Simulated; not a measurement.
# Co8B2La2, LDA with spin-orbit coupling: a self-consistent calculation at fixed positions

Program: an electronic-structure code (development build), plane waves with its own PAW datasets. The cell is a known structure type with other elements put in, at an estimated volume. It was generated, and needn't be a real material.

## Input

Lengths are in Å, energies in eV and positions fractional. Keys for the starting density, mixing and convergence are left out.

```yaml
crystal:
  lattice:
    - [5.027287, 0.0, 0.0]
    - [-2.513643, 4.353761, 0.0]
    - [0.0, 0.0, 6.962868]
  atoms:
    - { symbol: Co, position: [0.3333, 0.6667, 0.0] }
    - { symbol: Co, position: [0.6666, 0.3333, 0.0] }
    - { symbol: B, position: [0.3333, 0.6667, 0.5] }
    - { symbol: B, position: [0.6666, 0.3333, 0.5] }
    - { symbol: Co, position: [0.5, 0.0, 0.287] }
    - { symbol: Co, position: [0.5, 0.5, 0.287] }
    - { symbol: Co, position: [0.0, 0.5, 0.287] }
    - { symbol: Co, position: [0.0, 0.5, 0.713] }
    - { symbol: Co, position: [0.5, 0.5, 0.713] }
    - { symbol: Co, position: [0.5, 0.0, 0.713] }
    - { symbol: La, position: [0.0, 0.0, 0.5] }
    - { symbol: La, position: [0.0, 0.0, 0.0] }
kpoints:
  mp_grid: { grid: [4, 4, 3], shift: [0.0, 0.0, 0.0] }
magnetization:
  noncollinear: true
  spin_orbit: true
scf:
  occupations: { method: fermi_dirac }
hamiltonian:
  pseudopotentials: { kind: paw_fr }
  xc: lda
basis:
  ecutwfc: 420
```

## Result

- Free energy: -52968.7712 eV per cell, -4414.0643 eV per atom (its zero depends on the PAW datasets)
- Energy extrapolated to zero smearing: -52968.4437 eV per cell
- Valence electrons: 164
- k-points at the start of the run: 14
- Spin: spinor wavefunctions, with every site's spin moment under 0.01 μB

Electrons near each atom are the smooth valence density's integral over a sphere (radii in Å: Co 1.39, B 1.15, La 1.40). The spheres may overlap, only waves up to 11 Å⁻¹ are summed, and the values aren't ionic charges.

| Atom | Electrons |
|---|---|
| Co 1 | 16.79 |
| Co 2 | 16.79 |
| B 3 | 3.09 |
| B 4 | 3.09 |
| Co 5 | 17.15 |
| Co 6 | 17.14 |
| Co 7 | 17.14 |
| Co 8 | 17.14 |
| Co 9 | 17.14 |
| Co 10 | 17.15 |
| La 11 | 8.39 |
| La 12 | 8.38 |

Long-wave Fourier components of the smooth valence density, as its integral over the cell times exp(-iG·r), in electrons:

| h k l | d, Å | Re | Im |
|---|---|---|---|
| 0 0 1 | 6.963 | 4.65 | 0.00 |
| 0 1 0 | 4.354 | -32.7 | 0.00 |
| 1 0 0 | 4.354 | -32.7 | -0.01 |
| 1 -1 0 | 4.354 | -32.7 | -0.01 |
| 0 1 1 | 3.692 | -5.68 | 0.00 |
| 0 1 -1 | 3.692 | -5.68 | 0.00 |
| 1 0 1 | 3.692 | -5.69 | 0.00 |
| 1 0 -1 | 3.692 | -5.69 | 0.00 |
| 1 -1 1 | 3.692 | -5.69 | 0.00 |
| 1 -1 -1 | 3.692 | -5.69 | 0.00 |
| 0 0 2 | 3.481 | -31.8 | 0.00 |
| 0 1 2 | 2.719 | 15.0 | 0.00 |
| 0 1 -2 | 2.719 | 15.0 | 0.00 |
| 1 0 2 | 2.719 | 15.0 | 0.00 |

A later search on this cell and these settings reached a lower state, so the state above isn't the ground state.
